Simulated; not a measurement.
# O8Ir2Na4Si2, a composed functional: a self-consistent calculation at fixed positions

Program: an electronic-structure code (development build), plane waves with its own PAW datasets. The cell is a known structure type with other elements put in, at an estimated volume. It was generated, and needn't be a real material.

## Input

Lengths are in Å, energies in eV and positions fractional. Keys for the starting density, mixing and convergence are left out.

```yaml
crystal:
  lattice:
    - [6.95542602, 0.0, 0.0]
    - [0.0, 5.43742806, 0.0]
    - [0.00272671, 0.0, 5.21533028]
  atoms:
    - { symbol: O, position: [0.71678, 0.60026, 0.43548] }
    - { symbol: O, position: [0.21678, 0.39974, 0.93548] }
    - { symbol: O, position: [0.27791, 0.71452, 0.31204] }
    - { symbol: O, position: [0.77791, 0.28548, 0.81204] }
    - { symbol: Ir, position: [0.0, 0.18612, 0.0] }
    - { symbol: Ir, position: [0.5, 0.81388, 0.5] }
    - { symbol: O, position: [0.93827, 0.21182, 0.36245] }
    - { symbol: O, position: [0.43827, 0.78818, 0.86245] }
    - { symbol: O, position: [0.55832, 0.15553, 0.42645] }
    - { symbol: O, position: [0.05832, 0.84447, 0.92645] }
    - { symbol: Na, position: [0.49469, 0.18565, 0.98922] }
    - { symbol: Na, position: [0.99469, 0.81435, 0.48922] }
    - { symbol: Na, position: [0.7499, 0.6718, 0.98468] }
    - { symbol: Na, position: [0.2499, 0.3282, 0.48468] }
    - { symbol: Si, position: [0.24768, 0.68748, 0.00561] }
    - { symbol: Si, position: [0.74768, 0.31252, 0.50561] }
kpoints:
  mp_grid: { grid: [3, 4, 4], shift: [0.0, 0.0, 0.0] }
magnetization:
  spin_polarized: false
scf:
  occupations: { method: fermi_dirac }
  lower_state_search: "off"
hamiltonian:
  pseudopotentials: { kind: paw }
  xc:
    exchange: { pbe: { weight: 1.0, kappa: 1.193, mu: 0.1842 } }
    correlation: { pbe: { weight: 1.0, beta: 0.0564 } }
basis:
  ecutwfc: 420
```

## Result

- Free energy: -35516.8839 eV per cell, -2219.8052 eV per atom (its zero depends on the PAW datasets)
- Energy extrapolated to zero smearing: -35516.6188 eV per cell
- Valence electrons: 126
- k-points at the start of the run: 21
- Spin: not polarised

Electrons near each atom are the smooth valence density's integral over a sphere (radii in Å: O 0.95, Ir 1.40, Na 1.40, Si 1.40). The spheres may overlap, only waves up to 11 Å⁻¹ are summed, and the values aren't ionic charges.

| Atom | Electrons |
|---|---|
| O 1 | 5.90 |
| O 2 | 5.90 |
| O 3 | 5.92 |
| O 4 | 5.92 |
| Ir 5 | 16.63 |
| Ir 6 | 16.63 |
| O 7 | 5.89 |
| O 8 | 5.89 |
| O 9 | 5.89 |
| O 10 | 5.89 |
| Na 11 | 8.49 |
| Na 12 | 8.49 |
| Na 13 | 8.42 |
| Na 14 | 8.42 |
| Si 15 | 7.50 |
| Si 16 | 7.50 |

Long-wave Fourier components of the smooth valence density, as its integral over the cell times exp(-iG·r), in electrons:

| h k l | d, Å | Re | Im |
|---|---|---|---|
| 0 1 0 | 5.437 | 5.30 | 0.00 |
| 1 1 0 | 4.284 | 1.00 | -14.2 |
| 1 -1 0 | 4.284 | -1.00 | 14.2 |
| 1 0 1 | 4.174 | 13.2 | -2.35 |
| 1 0 -1 | 4.172 | 17.9 | 0.62 |
| 0 1 1 | 3.764 | 0.09 | -14.8 |
| 0 1 -1 | 3.764 | -0.09 | -14.8 |
| 2 0 0 | 3.478 | 15.9 | 0.52 |
| 1 1 1 | 3.311 | 5.57 | -2.58 |
| 1 -1 1 | 3.311 | 5.57 | -2.58 |
| 1 1 -1 | 3.310 | 3.27 | -1.20 |
| 1 -1 -1 | 3.310 | 3.27 | -1.20 |
| 2 1 0 | 2.930 | 33.4 | 0.68 |
| 2 -1 0 | 2.930 | 33.4 | 0.68 |

This state isn't known to be the ground state.
